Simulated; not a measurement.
# Lu6In2Fe, a composed functional: a self-consistent calculation at fixed positions

Program: an electronic-structure code (development build), plane waves with its own PAW datasets. The cell is a known structure type with other elements put in, then strained and with its atoms displaced. It was generated, and needn't be a real material.

## Input

Lengths are in Å, energies in eV and positions fractional. Keys for the starting density, mixing and convergence are left out.

```yaml
crystal:
  lattice:
    - [7.848349, -0.15362, 0.098543]
    - [-4.057213, 6.990259, -0.108758]
    - [0.05076, -0.035382, 4.014934]
  atoms:
    - { symbol: Lu, position: [0.603761, 0.000618, 0.509088] }
    - { symbol: Lu, position: [0.384461, 0.390102, 0.489455] }
    - { symbol: Lu, position: [0.001647, 0.619175, 0.510713] }
    - { symbol: In, position: [0.347755, 0.670986, 0.001489] }
    - { symbol: In, position: [0.662248, 0.328608, 0.979786] }
    - { symbol: Lu, position: [0.238665, 0.016125, 0.003024] }
    - { symbol: Lu, position: [0.768776, 0.759521, 0.009676] }
    - { symbol: Lu, position: [0.998289, 0.237299, 0.003751] }
    - { symbol: Fe, position: [0.008878, 0.008845, 0.505463] }
kpoints:
  mp_grid: { grid: [3, 3, 5], shift: [0.0, 0.0, 0.0] }
magnetization:
  spin_polarized: false
scf:
  occupations: { method: fermi_dirac, width: 0.026 }
  lower_state_search: "off"
hamiltonian:
  pseudopotentials: { kind: paw }
  xc:
    exchange: { pbe: { weight: 1.0, kappa: 0.5, mu: 0.1527 } }
    correlation: lda
basis:
  ecutwfc: 420
```

## Result

- Free energy: -103958.3073 eV per cell, -11550.9230 eV per atom (its zero depends on the PAW datasets)
- Energy extrapolated to zero smearing: -103958.2983 eV per cell
- Valence electrons: 192
- k-points at the start of the run: 23
- Spin: not polarised

Electrons near each atom are the smooth valence density's integral over a sphere (radii in Å: Lu 1.40, In 1.40, Fe 1.40). The spheres may overlap, only waves up to 11 Å⁻¹ are summed, and the values aren't ionic charges.

| Atom | Electrons |
|---|---|
| Lu 1 | 22.86 |
| Lu 2 | 22.90 |
| Lu 3 | 22.84 |
| In 4 | 11.74 |
| In 5 | 11.75 |
| Lu 6 | 23.07 |
| Lu 7 | 23.01 |
| Lu 8 | 23.01 |
| Fe 9 | 15.86 |

Long-wave Fourier components of the smooth valence density, as its integral over the cell times exp(-iG·r), in electrons:

| h k l | d, Å | Re | Im |
|---|---|---|---|
| 1 -1 0 | 6.936 | 20.2 | -1.48 |
| 0 1 0 | 6.909 | 18.5 | -2.23 |
| 1 0 0 | 6.710 | 17.0 | -1.85 |
| 1 -2 0 | 4.040 | -11.9 | 7.86 |
| 0 0 1 | 4.014 | 5.82 | 0.69 |
| 2 -1 0 | 3.921 | -6.35 | -13.3 |
| 1 1 0 | 3.906 | -13.2 | 7.12 |
| 1 -1 1 | 3.520 | 13.7 | -4.25 |
| 0 1 -1 | 3.496 | 9.71 | -2.45 |
| 2 -2 0 | 3.468 | 10.8 | -3.35 |
| 1 0 1 | 3.464 | 8.59 | 2.90 |
| 0 2 0 | 3.454 | 7.74 | -6.30 |
| 0 1 1 | 3.446 | 9.85 | -1.29 |
| 1 -1 -1 | 3.429 | 11.0 | 4.36 |

This state isn't known to be the ground state.
